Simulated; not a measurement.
# B2Rb6P4, a composed functional: a self-consistent calculation at fixed positions

Program: an electronic-structure code (development build), plane waves with its own PAW datasets. The cell is disordered. It was generated, and needn't be a real material.

## Input

Lengths are in Å, energies in eV and positions fractional. Keys for the starting density, mixing and convergence are left out.

```yaml
crystal:
  lattice:
    - [8.024183, 0.10958, 0.192784]
    - [0.490814, 6.418932, -0.554324]
    - [-0.032024, 0.665515, 7.76197]
  atoms:
    - { symbol: B, position: [0.518224, 0.612252, 0.792318] }
    - { symbol: B, position: [0.588719, 0.33047, 0.057168] }
    - { symbol: Rb, position: [0.568925, 0.783288, 0.151051] }
    - { symbol: Rb, position: [0.750832, 0.045796, 0.621967] }
    - { symbol: P, position: [0.400964, 0.862861, 0.607422] }
    - { symbol: P, position: [0.086517, 0.854596, 0.87134] }
    - { symbol: P, position: [0.008394, 0.550772, 0.710915] }
    - { symbol: P, position: [0.729969, 0.533619, 0.587882] }
    - { symbol: Rb, position: [0.373475, 0.280737, 0.369491] }
    - { symbol: Rb, position: [0.935339, 0.327927, 0.175369] }
    - { symbol: Rb, position: [0.297447, 0.241491, 0.851945] }
    - { symbol: Rb, position: [0.119016, 0.807594, 0.344305] }
kpoints:
  mp_grid: { grid: [3, 3, 3], shift: [0.0, 0.0, 0.5] }
magnetization:
  spin_polarized: false
scf:
  occupations: { method: fermi_dirac }
  lower_state_search: "off"
hamiltonian:
  pseudopotentials: { kind: paw }
  xc: { exchange: rpbe, correlation: pbe }
basis:
  ecutwfc: 420
```

## Result

- Free energy: -22986.8504 eV per cell, -1915.5709 eV per atom (its zero depends on the PAW datasets)
- Energy extrapolated to zero smearing: -22986.7169 eV per cell
- Valence electrons: 80
- k-points at the start of the run: 14
- Spin: not polarised

Electrons near each atom are the smooth valence density's integral over a sphere (radii in Å: B 1.15, Rb 1.40, P 1.39). The spheres may overlap, only waves up to 11 Å⁻¹ are summed, and the values aren't ionic charges.

| Atom | Electrons |
|---|---|
| B 1 | 2.17 |
| B 2 | 2.14 |
| Rb 3 | 7.48 |
| Rb 4 | 7.50 |
| P 5 | 4.21 |
| P 6 | 4.12 |
| P 7 | 4.23 |
| P 8 | 4.25 |
| Rb 9 | 7.49 |
| Rb 10 | 7.48 |
| Rb 11 | 7.53 |
| Rb 12 | 7.49 |

Long-wave Fourier components of the smooth valence density, as its integral over the cell times exp(-iG·r), in electrons:

| h k l | d, Å | Re | Im |
|---|---|---|---|
| 1 0 0 | 7.995 | -3.03 | -3.08 |
| 0 0 1 | 7.789 | -4.37 | 0.79 |
| 0 1 0 | 6.437 | 0.66 | -1.01 |
| 1 0 1 | 5.639 | -0.74 | -1.88 |
| 1 0 -1 | 5.521 | 0.91 | -1.27 |
| 1 1 0 | 5.243 | -3.70 | -0.81 |
| 0 1 -1 | 4.968 | -2.96 | -5.25 |
| 0 1 1 | 4.955 | -3.62 | -1.11 |
| 1 -1 0 | 4.812 | -0.03 | -3.19 |
| 1 1 1 | 4.373 | -7.16 | -9.55 |
| 1 1 -1 | 4.326 | 2.83 | -4.70 |
| 1 -1 1 | 4.121 | 4.65 | 5.43 |
| 1 -1 -1 | 4.067 | 3.07 | 0.99 |
| 2 0 0 | 3.997 | 2.51 | -0.01 |

This state isn't known to be the ground state.
